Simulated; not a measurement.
# Ir2NdGe2, PBEsol: a self-consistent calculation at fixed positions

Program: an electronic-structure code (development build), plane waves with its own PAW datasets. The cell is a known structure type with other elements put in, then strained and with its atoms displaced. It was generated, and needn't be a real material.

## Input

Lengths are in Å, energies in eV and positions fractional. Keys for the starting density, mixing and convergence are left out.

```yaml
crystal:
  lattice:
    - [-0.017515, 4.268617, 0.007345]
    - [4.288187, -0.017515, 0.005569]
    - [2.12879, 2.116917, -5.081388]
  atoms:
    - { symbol: Ir, position: [0.723651, 0.232638, 0.517764] }
    - { symbol: Ir, position: [0.271008, 0.737401, 0.459872] }
    - { symbol: Nd, position: [0.97985, 0.989091, 0.001964] }
    - { symbol: Ge, position: [0.41474, 0.380718, 0.23182] }
    - { symbol: Ge, position: [0.570235, 0.556119, 0.740328] }
kpoints:
  mp_grid: { grid: [5, 5, 4], shift: [0.0, 0.5, 0.5] }
magnetization:
  spin_polarized: false
scf:
  occupations: { method: gaussian, width: 0.0734 }
  lower_state_search: "off"
hamiltonian:
  pseudopotentials: { kind: paw }
  xc: pbesol
basis:
  ecutwfc: 420
```

## Result

- Free energy: -39341.4499 eV per cell, -7868.2900 eV per atom (its zero depends on the PAW datasets)
- Energy extrapolated to zero smearing: -39341.4027 eV per cell
- Valence electrons: 76
- k-points at the start of the run: 50
- Spin: not polarised

Electrons near each atom are the smooth valence density's integral over a sphere (radii in Å: Ir 1.40, Nd 1.40, Ge 1.40). The spheres may overlap, only waves up to 11 Å⁻¹ are summed, and the values aren't ionic charges.

| Atom | Electrons |
|---|---|
| Ir 1 | 16.15 |
| Ir 2 | 16.08 |
| Nd 3 | 11.52 |
| Ge 4 | 13.49 |
| Ge 5 | 13.67 |

Long-wave Fourier components of the smooth valence density, as its integral over the cell times exp(-iG·r), in electrons:

| h k l | d, Å | Re | Im |
|---|---|---|---|
| 0 0 1 | 5.088 | -16.4 | -2.00 |
| 0 1 0 | 3.955 | -9.40 | -3.10 |
| 0 1 1 | 3.948 | 1.24 | -2.24 |
| 1 0 0 | 3.941 | -14.6 | 0.12 |
| 1 0 1 | 3.931 | -2.97 | -0.54 |
| 1 -1 0 | 3.038 | 5.82 | -1.00 |
| 1 1 1 | 3.013 | 2.71 | 3.14 |
| 0 1 -1 | 2.664 | 11.0 | 1.36 |
| 1 0 -1 | 2.660 | 19.1 | 0.13 |
| 0 1 2 | 2.657 | 13.4 | 4.22 |
| 1 0 2 | 2.651 | 24.1 | 4.53 |
| 1 -1 -1 | 2.609 | 22.8 | -2.36 |
| 1 -1 1 | 2.607 | 21.7 | 0.18 |
| 1 1 0 | 2.597 | 30.4 | 5.02 |

This state isn't known to be the ground state.
